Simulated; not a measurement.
# HgLu, PBE with spin-orbit coupling: a self-consistent calculation at fixed positions

Program: an electronic-structure code (development build), plane waves with its own PAW datasets. The cell matches entry 1523433 of the Crystallography Open Database, at 0.972 times its volume per atom.

## Input

Lengths are in Å, energies in eV and positions fractional. Keys for the starting density, mixing and convergence are left out.

```yaml
crystal:
  lattice:
    - [3.573263, 0.0, 0.0]
    - [0.0, 3.573263, 0.0]
    - [0.0, 0.0, 3.573263]
  atoms:
    - { symbol: Hg, position: [0.0, 0.0, 0.0] }
    - { symbol: Lu, position: [0.5, 0.5, 0.5] }
kpoints:
  mp_grid: { grid: [5, 5, 5], shift: [0.0, 0.0, 0.0] }
magnetization:
  noncollinear: true
  spin_orbit: true
scf:
  occupations: { method: fermi_dirac }
hamiltonian:
  pseudopotentials: { kind: paw_fr }
  xc: pbe
basis:
  ecutwfc: 420
```

## Result

- Free energy: -28604.5803 eV per cell, -14302.2901 eV per atom (its zero depends on the PAW datasets)
- Energy extrapolated to zero smearing: -28604.5468 eV per cell
- Valence electrons: 45
- k-points at the start of the run: 10
- Spin: spinor wavefunctions, with every site's spin moment under 0.01 μB

Electrons near each atom are the smooth valence density's integral over a sphere (radii in Å: Hg 1.40, Lu 1.40). The spheres may overlap, only waves up to 11 Å⁻¹ are summed, and the values aren't ionic charges.

| Atom | Electrons |
|---|---|
| Hg 1 | 18.77 |
| Lu 2 | 22.84 |

Long-wave Fourier components of the smooth valence density, as its integral over the cell times exp(-iG·r), in electrons:

| h k l | d, Å | Re | Im |
|---|---|---|---|
| 0 0 1 | 3.573 | -4.56 | 0.00 |
| 0 1 0 | 3.573 | -4.56 | 0.00 |
| 1 0 0 | 3.573 | -4.56 | 0.00 |
| 0 1 1 | 2.527 | 25.8 | 0.00 |
| 0 1 -1 | 2.527 | 25.8 | 0.00 |
| 1 0 1 | 2.527 | 25.8 | 0.00 |
| 1 0 -1 | 2.527 | 25.8 | 0.00 |
| 1 1 0 | 2.527 | 25.8 | 0.00 |
| 1 -1 0 | 2.527 | 25.8 | 0.00 |
| 1 1 1 | 2.063 | -4.99 | 0.00 |
| 1 1 -1 | 2.063 | -4.99 | 0.00 |
| 1 -1 1 | 2.063 | -4.99 | 0.00 |
| 1 -1 -1 | 2.063 | -4.99 | 0.00 |
| 0 0 2 | 1.787 | 17.4 | 0.00 |

This state isn't known to be the ground state.
